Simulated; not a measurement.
# Pd4S4Ni, r2SCAN +U: a self-consistent calculation at fixed positions

Program: an electronic-structure code (development build), plane waves with its own PAW datasets. The cell is a crystal's, with a point defect. It was generated, and needn't be a real material.

## Input

Lengths are in Å, energies in eV and positions fractional. Keys for the starting density, mixing and convergence are left out.

```yaml
crystal:
  lattice:
    - [7.014471, 0.019563, -0.058209]
    - [0.012651, 4.61684, -0.016161]
    - [-0.04685, -0.020114, 5.691067]
  atoms:
    - { symbol: Pd, position: [0.050554, 0.247168, 0.647895] }
    - { symbol: Pd, position: [0.479566, 0.741884, 0.156618] }
    - { symbol: Pd, position: [0.537834, 0.219973, 0.844391] }
    - { symbol: Pd, position: [0.950615, 0.756281, 0.347423] }
    - { symbol: S, position: [0.185796, 0.22929, 0.153632] }
    - { symbol: S, position: [0.31637, 0.759426, 0.62656] }
    - { symbol: S, position: [0.677431, 0.272127, 0.376499] }
    - { symbol: S, position: [0.824567, 0.763343, 0.864569] }
    - { symbol: Ni, position: [0.149171, 0.660591, 0.930262] }
kpoints:
  mp_grid: { grid: [3, 4, 3], shift: [0.5, 0.5, 0.5] }
magnetization:
  spin_polarized: false
scf:
  occupations: { method: methfessel_paxton, width: 0.02 }
  lower_state_search: "off"
hamiltonian:
  pseudopotentials: { kind: paw }
  xc: r2scan
  hubbard:
    projectors: all-electron-ortho-atomic
    sites:
      - { species: Ni, l: d, u_eff: 4.08 }
      - { species: Pd, l: d, u_eff: 2.73 }
basis:
  ecutwfc: 500
```

## Result

- Free energy: -37402.0131 eV per cell, -4155.7792 eV per atom (its zero depends on the PAW datasets)
- Energy extrapolated to zero smearing: -37402.0130 eV per cell
- Valence electrons: 114
- k-points at the start of the run: 18
- Spin: not polarised

Electrons near each atom are the smooth valence density's integral over a sphere (radii in Å: Pd 1.40, S 1.32, Ni 1.38). The spheres may overlap, only waves up to 11 Å⁻¹ are summed, and the values aren't ionic charges.

| Atom | Electrons |
|---|---|
| Pd 1 | 17.00 |
| Pd 2 | 16.99 |
| Pd 3 | 16.92 |
| Pd 4 | 16.96 |
| S 5 | 4.95 |
| S 6 | 5.06 |
| S 7 | 4.87 |
| S 8 | 4.97 |
| Ni 9 | 17.69 |

Eigenvalues of the Hubbard occupation matrices (for one spin):

- Pd 1 4d: 0.88 0.93 0.95 0.96 0.99
- Pd 2 4d: 0.87 0.92 0.96 0.97 0.97
- Pd 3 4d: 0.86 0.89 0.96 0.97 0.99
- Pd 4 4d: 0.87 0.91 0.94 0.98 0.98
- Ni 9 3d: 0.70 0.83 0.93 0.98 0.98

Long-wave Fourier components of the smooth valence density, as its integral over the cell times exp(-iG·r), in electrons:

| h k l | d, Å | Re | Im |
|---|---|---|---|
| 1 0 0 | 7.014 | 9.01 | -12.2 |
| 0 0 1 | 5.690 | 13.0 | 6.37 |
| 0 1 0 | 4.617 | -4.99 | 13.6 |
| 1 0 -1 | 4.455 | -27.0 | -14.2 |
| 1 0 1 | 4.384 | -11.5 | -5.95 |
| 1 1 0 | 3.866 | 1.36 | 13.8 |
| 1 -1 0 | 3.847 | -12.0 | -0.91 |
| 0 1 -1 | 3.597 | -33.9 | 12.6 |
| 0 1 1 | 3.573 | 22.1 | 11.3 |
| 2 0 0 | 3.507 | 32.6 | -16.5 |
| 1 1 -1 | 3.220 | 11.1 | 11.9 |
| 1 -1 -1 | 3.192 | -14.9 | 9.57 |
| 1 -1 1 | 3.182 | -13.4 | -10.5 |
| 1 1 1 | 3.176 | -3.62 | 13.2 |

This state isn't known to be the ground state.
